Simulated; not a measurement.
# LuSe2Na, a composed functional: a self-consistent calculation at fixed positions

Program: an electronic-structure code (development build), plane waves with its own PAW datasets. The cell is a known structure type with other elements put in, at an estimated volume. It was generated, and needn't be a real material.

## Input

Lengths are in Å, energies in eV and positions fractional. Keys for the starting density, mixing and convergence are left out.

```yaml
crystal:
  lattice:
    - [1.988183, 3.443633, 0.0]
    - [-1.988183, 3.443633, 0.0]
    - [0.0, -2.295752, 6.719099]
  atoms:
    - { symbol: Lu, position: [0.0, 0.0, 0.0] }
    - { symbol: Se, position: [0.25716, 0.25716, 0.77148] }
    - { symbol: Se, position: [0.74284, 0.74284, 0.22852] }
    - { symbol: Na, position: [0.5, 0.5, 0.5] }
kpoints:
  mp_grid: { grid: [5, 5, 3], shift: [0.0, 0.0, 0.0] }
magnetization:
  spin_polarized: false
scf:
  occupations: { method: tetrahedron }
  lower_state_search: "off"
hamiltonian:
  pseudopotentials: { kind: paw }
  xc: { exchange: { pbe: 0.79, b88: 0.21 }, correlation: pbesol }
basis:
  ecutwfc: 420
```

## Result

- Free energy: -27204.6574 eV per cell, -6801.1643 eV per atom (its zero depends on the PAW datasets)
- Valence electrons: 66
- k-points at the start of the run: 24
- Spin: not polarised

Electrons near each atom are the smooth valence density's integral over a sphere (radii in Å: Lu 1.40, Se 1.40, Na 1.40). The spheres may overlap, only waves up to 11 Å⁻¹ are summed, and the values aren't ionic charges.

| Atom | Electrons |
|---|---|
| Lu 1 | 22.92 |
| Se 2 | 15.21 |
| Se 3 | 15.21 |
| Na 4 | 8.28 |

Long-wave Fourier components of the smooth valence density, as its integral over the cell times exp(-iG·r), in electrons:

| h k l | d, Å | Re | Im |
|---|---|---|---|
| 0 0 1 | 6.719 | 18.4 | 0.00 |
| 1 0 0 | 3.394 | 10.3 | 0.00 |
| 0 1 0 | 3.394 | 10.3 | 0.00 |
| 1 1 -1 | 3.394 | 10.3 | 0.00 |
| 0 0 2 | 3.360 | 2.55 | 0.00 |
| 1 0 -1 | 3.259 | 1.81 | 0.00 |
| 1 1 0 | 3.259 | 1.81 | 0.00 |
| 0 1 -1 | 3.259 | 1.81 | 0.00 |
| 1 0 1 | 2.843 | 43.9 | 0.00 |
| 0 1 1 | 2.843 | 43.9 | 0.00 |
| 1 1 -2 | 2.843 | 43.9 | 0.00 |
| 1 0 -2 | 2.618 | 5.04 | 0.00 |
| 1 1 1 | 2.618 | 5.04 | 0.00 |
| 0 1 -2 | 2.618 | 5.04 | 0.00 |

This state isn't known to be the ground state.
